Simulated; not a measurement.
# O6Li2BTa2La, revPBE: a self-consistent calculation at fixed positions

Program: an electronic-structure code (development build), plane waves with its own PAW datasets. The cell is a crystal's, with a point defect. It was generated, and needn't be a real material.

## Input

Lengths are in Å, energies in eV and positions fractional. Keys for the starting density, mixing and convergence are left out.

```yaml
crystal:
  lattice:
    - [-0.02355, 3.867399, 0.005011]
    - [3.942399, -0.02355, -0.051462]
    - [2.084566, 1.909739, -9.514349]
  atoms:
    - { symbol: O, position: [0.299884, 0.272555, 0.425249] }
    - { symbol: O, position: [0.68611, 0.723195, 0.584294] }
    - { symbol: O, position: [0.512086, 0.484921, 0.013771] }
    - { symbol: Li, position: [0.760306, 0.251486, 0.502811] }
    - { symbol: Li, position: [0.229537, 0.731863, 0.500063] }
    - { symbol: O, position: [0.618091, 0.075517, 0.81044] }
    - { symbol: B, position: [0.065892, 0.563936, 0.817861] }
    - { symbol: O, position: [0.410996, 0.93061, 0.195729] }
    - { symbol: O, position: [0.932596, 0.420164, 0.203557] }
    - { symbol: Ta, position: [0.391443, 0.383286, 0.231141] }
    - { symbol: Ta, position: [0.580915, 0.590711, 0.781855] }
    - { symbol: La, position: [0.982521, 0.992689, 0.001561] }
kpoints:
  mp_grid: { grid: [5, 5, 2], shift: [0.0, 0.5, 0.0] }
magnetization:
  spin_polarized: false
scf:
  occupations: { method: gaussian, width: 0.0271 }
  lower_state_search: "off"
hamiltonian:
  pseudopotentials: { kind: paw }
  xc: revpbe
basis:
  ecutwfc: 420
```

## Result

- Free energy: -30128.0704 eV per cell, -2510.6725 eV per atom (its zero depends on the PAW datasets)
- Energy extrapolated to zero smearing: -30128.0661 eV per cell
- Valence electrons: 82
- k-points at the start of the run: 26
- Spin: not polarised

Electrons near each atom are the smooth valence density's integral over a sphere (radii in Å: O 0.95, Li 1.40, B 1.15, Ta 1.40, La 1.40). The spheres may overlap, only waves up to 11 Å⁻¹ are summed, and the values aren't ionic charges.

| Atom | Electrons |
|---|---|
| O 1 | 5.80 |
| O 2 | 5.76 |
| O 3 | 5.75 |
| Li 4 | 3.06 |
| Li 5 | 3.04 |
| O 6 | 5.78 |
| B 7 | 3.31 |
| O 8 | 5.83 |
| O 9 | 5.87 |
| Ta 10 | 12.32 |
| Ta 11 | 12.25 |
| La 12 | 8.29 |

Long-wave Fourier components of the smooth valence density, as its integral over the cell times exp(-iG·r), in electrons:

| h k l | d, Å | Re | Im |
|---|---|---|---|
| 0 0 1 | 9.489 | 10.5 | -3.36 |
| 0 0 2 | 4.744 | -9.16 | -0.90 |
| 0 1 1 | 3.879 | -12.3 | 1.55 |
| 0 1 0 | 3.839 | -11.4 | -3.08 |
| 1 0 0 | 3.791 | -17.5 | 1.64 |
| 1 0 1 | 3.788 | -15.9 | -0.75 |
| 0 1 2 | 3.385 | 14.4 | 2.85 |
| 0 1 -1 | 3.306 | 12.8 | -2.32 |
| 1 0 -1 | 3.303 | 14.9 | 4.55 |
| 1 0 2 | 3.296 | 13.8 | -1.01 |
| 0 0 3 | 3.163 | -15.3 | 2.55 |
| 1 -1 0 | 2.777 | 10.5 | 0.89 |
| 0 1 3 | 2.770 | -1.12 | 0.68 |
| 1 1 1 | 2.744 | 10.5 | 3.87 |

This state isn't known to be the ground state.
